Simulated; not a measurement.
# Ta2S4Sn2, a composed functional: a self-consistent calculation at fixed positions

Program: an electronic-structure code (development build), plane waves with its own PAW datasets. The cell is a known structure type with other elements put in, at an estimated volume, with no exact symmetry. It was generated, and needn't be a real material.

## Input

Lengths are in Å, energies in eV and positions fractional. Keys for the starting density, mixing and convergence are left out.

```yaml
crystal:
  lattice:
    - [1.69034731, 2.84786956, -0.01676301]
    - [-1.67700856, 2.84016775, 0.02255379]
    - [-0.20735887, 0.01763553, 17.05317616]
  atoms:
    - { symbol: Ta, position: [0.334888, 0.341577, 0.242757] }
    - { symbol: Ta, position: [0.702693, 0.656318, 0.750561] }
    - { symbol: S, position: [0.003896, 0.976957, 0.163294] }
    - { symbol: S, position: [0.954146, 0.946848, 0.65481] }
    - { symbol: S, position: [0.003179, 0.97744, 0.335468] }
    - { symbol: S, position: [0.023897, 0.000873, 0.843496] }
    - { symbol: Sn, position: [0.982423, 0.972876, 0.001899] }
    - { symbol: Sn, position: [0.998227, 0.938829, 0.505878] }
kpoints:
  mp_grid: { grid: [6, 6, 1], shift: [0.0, 0.5, 0.5] }
magnetization:
  spin_polarized: false
scf:
  occupations: { method: fermi_dirac }
  lower_state_search: "off"
hamiltonian:
  pseudopotentials: { kind: paw }
  xc: { exchange: r2scan, correlation: pbesol }
basis:
  ecutwfc: 500
```

## Result

- Free energy: -35649.4704 eV per cell, -4456.1838 eV per atom (its zero depends on the PAW datasets)
- Energy extrapolated to zero smearing: -35649.4331 eV per cell
- Valence electrons: 78
- k-points at the start of the run: 18
- Spin: not polarised

Electrons near each atom are the smooth valence density's integral over a sphere (radii in Å: Ta 1.40, S 1.32, Sn 1.40). The spheres may overlap, only waves up to 11 Å⁻¹ are summed, and the values aren't ionic charges.

| Atom | Electrons |
|---|---|
| Ta 1 | 11.55 |
| Ta 2 | 11.34 |
| S 3 | 5.83 |
| S 4 | 5.66 |
| S 5 | 5.57 |
| S 6 | 5.59 |
| Sn 7 | 12.09 |
| Sn 8 | 12.11 |

Long-wave Fourier components of the smooth valence density, as the integral over the cell of the density times exp(-iG·r), in electrons:

| h k l | d, Å | Re | Im |
|---|---|---|---|
| 0 0 1 | 17.050 | 0.61 | 0.02 |
| 0 0 2 | 8.525 | -7.01 | -2.29 |
| 0 0 3 | 5.683 | -1.47 | 2.25 |
| 0 0 4 | 4.262 | 28.1 | -0.72 |
| 0 0 5 | 3.410 | 2.04 | 0.75 |
| 1 0 0 | 2.903 | 20.4 | 1.73 |
| 0 1 0 | 2.891 | 17.8 | 5.70 |
| 1 0 -1 | 2.871 | 11.5 | -1.32 |
| 0 1 1 | 2.861 | -10.1 | -2.38 |
| 1 0 1 | 2.853 | -11.7 | 1.20 |
| 1 1 0 | 2.844 | 16.9 | 7.52 |
| 0 0 6 | 2.842 | 12.7 | -3.55 |
| 0 1 -1 | 2.841 | 10.7 | -2.12 |
| 1 1 1 | 2.806 | 9.98 | -3.02 |

This state isn't known to be the ground state.
